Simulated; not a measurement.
# Si4Tm2, PBE: a self-consistent calculation at fixed positions

Program: an electronic-structure code (development build), plane waves with its own PAW datasets. The cell matches entry 4344491 of the Crystallography Open Database, at 1.049 times its volume per atom.

## Input

Lengths are in Å, energies in eV and positions fractional. Keys for the starting density, mixing and convergence are left out.

```yaml
crystal:
  lattice:
    - [3.83038085, 0.0, 0.0]
    - [-3.83038085, 6.63442283, 0.0]
    - [0.0, 0.0, 4.13518569]
  atoms:
    - { symbol: Si, position: [0.3333, 0.33335, 0.5] }
    - { symbol: Si, position: [0.3333, 0.83335, 0.5] }
    - { symbol: Si, position: [0.6666, 0.16665, 0.5] }
    - { symbol: Si, position: [0.6666, 0.66665, 0.5] }
    - { symbol: Tm, position: [0.0, 0.0, 0.0], spin: 0.0 }
    - { symbol: Tm, position: [0.0, 0.5, 0.0], spin: -3.0 }
kpoints:
  mp_grid: { grid: [5, 3, 4], shift: [0.5, 0.0, 0.5] }
magnetization:
  spin_polarized: true
scf:
  occupations: { method: fermi_dirac }
  lower_state_search: "off"
hamiltonian:
  pseudopotentials: { kind: paw }
  xc: pbe
basis:
  ecutwfc: 420
```

## Result

- Free energy: -28369.0410 eV per cell, -4728.1735 eV per atom (its zero depends on the PAW datasets)
- Valence electrons: 62
- Spin: collinear
- Total spin moment of the cell: about 0.0 μB

Electrons near each atom are the smooth valence density's integral over a sphere (radii in Å: Si 1.40, Tm 1.40). The spheres may overlap, only waves up to 11 Å⁻¹ are summed, and the values aren't ionic charges. The spin moments are the program's own, from other spheres that don't overlap.

| Atom | Electrons | Spin moment, μB |
|---|---|---|
| Si 1 | 3.92 | 0.00 |
| Si 2 | 3.92 | 0.00 |
| Si 3 | 3.92 | 0.00 |
| Si 4 | 3.92 | 0.00 |
| Tm 5 | 20.98 | 1.24 |
| Tm 6 | 20.98 | -1.24 |

Long-wave Fourier components of the smooth valence density, as its integral over the cell times exp(-iG·r), in electrons:

| h k l | d, Å | Re | Im |
|---|---|---|---|
| 0 0 1 | 4.135 | 28.5 | 0.00 |
| 0 2 0 | 3.317 | 30.4 | 0.00 |
| 1 0 0 | 3.317 | 30.4 | 0.00 |
| 1 -2 0 | 3.317 | 30.4 | 0.00 |
| 0 2 1 | 2.587 | 29.9 | 0.00 |
| 0 2 -1 | 2.587 | 29.9 | 0.00 |
| 1 0 1 | 2.587 | 29.9 | 0.00 |
| 1 0 -1 | 2.587 | 29.9 | 0.00 |
| 1 -2 1 | 2.587 | 29.9 | 0.00 |
| 1 -2 -1 | 2.587 | 29.9 | 0.00 |
| 0 0 2 | 2.068 | 24.3 | 0.00 |
| 1 2 0 | 1.915 | 22.0 | 0.00 |
| 1 -4 0 | 1.915 | 22.0 | 0.00 |
| 2 -2 0 | 1.915 | 22.0 | 0.00 |

This state isn't known to be the ground state. An open f shell has many self-consistent states, and a run often ends in a higher one.
